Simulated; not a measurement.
# Pd2O4, PBE +U with spin-orbit coupling: a self-consistent calculation at fixed positions

Program: an electronic-structure code (development build), plane waves with its own PAW datasets. The cell is a known structure type with other elements put in, then strained and with its atoms displaced. It was generated, and needn't be a real material.

## Input

Lengths are in Å, energies in eV and positions fractional. Keys for the starting density, mixing and convergence are left out.

```yaml
crystal:
  lattice:
    - [4.591479, 0.026103, -0.006864]
    - [0.026103, 4.586995, -0.012223]
    - [-0.004746, -0.008451, 3.163722]
  atoms:
    - { symbol: Pd, position: [0.00227, 0.002946, 0.005472], spin: 1, spin_axis: [-0.0015, -0.00267, 1.0] }
    - { symbol: Pd, position: [0.497396, 0.501191, 0.499722], spin: 1, spin_axis: [-0.0015, -0.00267, 1.0] }
    - { symbol: O, position: [0.312831, 0.301441, 0.001092] }
    - { symbol: O, position: [0.188918, 0.796387, 0.501013] }
    - { symbol: O, position: [0.68423, 0.69302, 0.004536] }
    - { symbol: O, position: [0.806763, 0.188374, 0.515911] }
kpoints:
  mp_grid: { grid: [4, 4, 6], shift: [0.5, 0.0, 0.0] }
magnetization:
  noncollinear: true
  spin_orbit: true
scf:
  occupations: { method: fermi_dirac }
hamiltonian:
  pseudopotentials: { kind: paw_fr }
  xc: pbe
  hubbard:
    projectors: all-electron-ortho-atomic
    sites: [{ species: Pd, l: d, u_eff: 2.6 }]
basis:
  ecutwfc: 420
```

## Result

- Free energy: -16208.5190 eV per cell, -2701.4198 eV per atom (its zero depends on the PAW datasets)
- Energy extrapolated to zero smearing: -16208.4616 eV per cell
- Valence electrons: 60
- k-points at the start of the run: 96
- Spin: spinor wavefunctions, with every site's spin moment under 0.01 μB

Electrons near each atom are the smooth valence density's integral over a sphere (radii in Å: Pd 1.40, O 0.95). The spheres may overlap, only waves up to 11 Å⁻¹ are summed, and the values aren't ionic charges.

| Atom | Electrons |
|---|---|
| Pd 1 | 17.73 |
| Pd 2 | 17.83 |
| O 3 | 5.61 |
| O 4 | 5.62 |
| O 5 | 5.59 |
| O 6 | 5.61 |

Eigenvalues of the Hubbard occupation matrices (spin and orbital together):

- Pd 1 4d: 0.59 0.59 0.60 0.60 0.97 0.97 0.97 0.97 0.98 0.98
- Pd 2 4d: 0.58 0.58 0.60 0.60 0.96 0.96 0.97 0.97 0.98 0.98

Long-wave Fourier components of the smooth valence density, as the integral over the cell of the density times exp(-iG·r), in electrons:

| h k l | d, Å | Re | Im |
|---|---|---|---|
| 1 0 0 | 4.591 | -0.33 | -0.42 |
| 0 1 0 | 4.587 | -0.01 | -0.05 |
| 1 1 0 | 3.264 | 26.5 | 0.10 |
| 1 -1 0 | 3.227 | 26.0 | 0.50 |
| 0 0 1 | 3.164 | 0.02 | -0.11 |
| 0 1 -1 | 2.611 | 14.6 | -0.33 |
| 1 0 -1 | 2.609 | 14.6 | 0.10 |
| 1 0 1 | 2.602 | 14.0 | -0.16 |
| 0 1 1 | 2.598 | 15.4 | -0.59 |
| 2 0 0 | 2.296 | 7.81 | -0.19 |
| 0 2 0 | 2.293 | 6.93 | -1.17 |
| 1 1 -1 | 2.278 | -12.0 | -1.08 |
| 1 1 1 | 2.265 | -12.1 | -0.79 |
| 1 -1 1 | 2.261 | 11.9 | -1.11 |

This state isn't known to be the ground state.
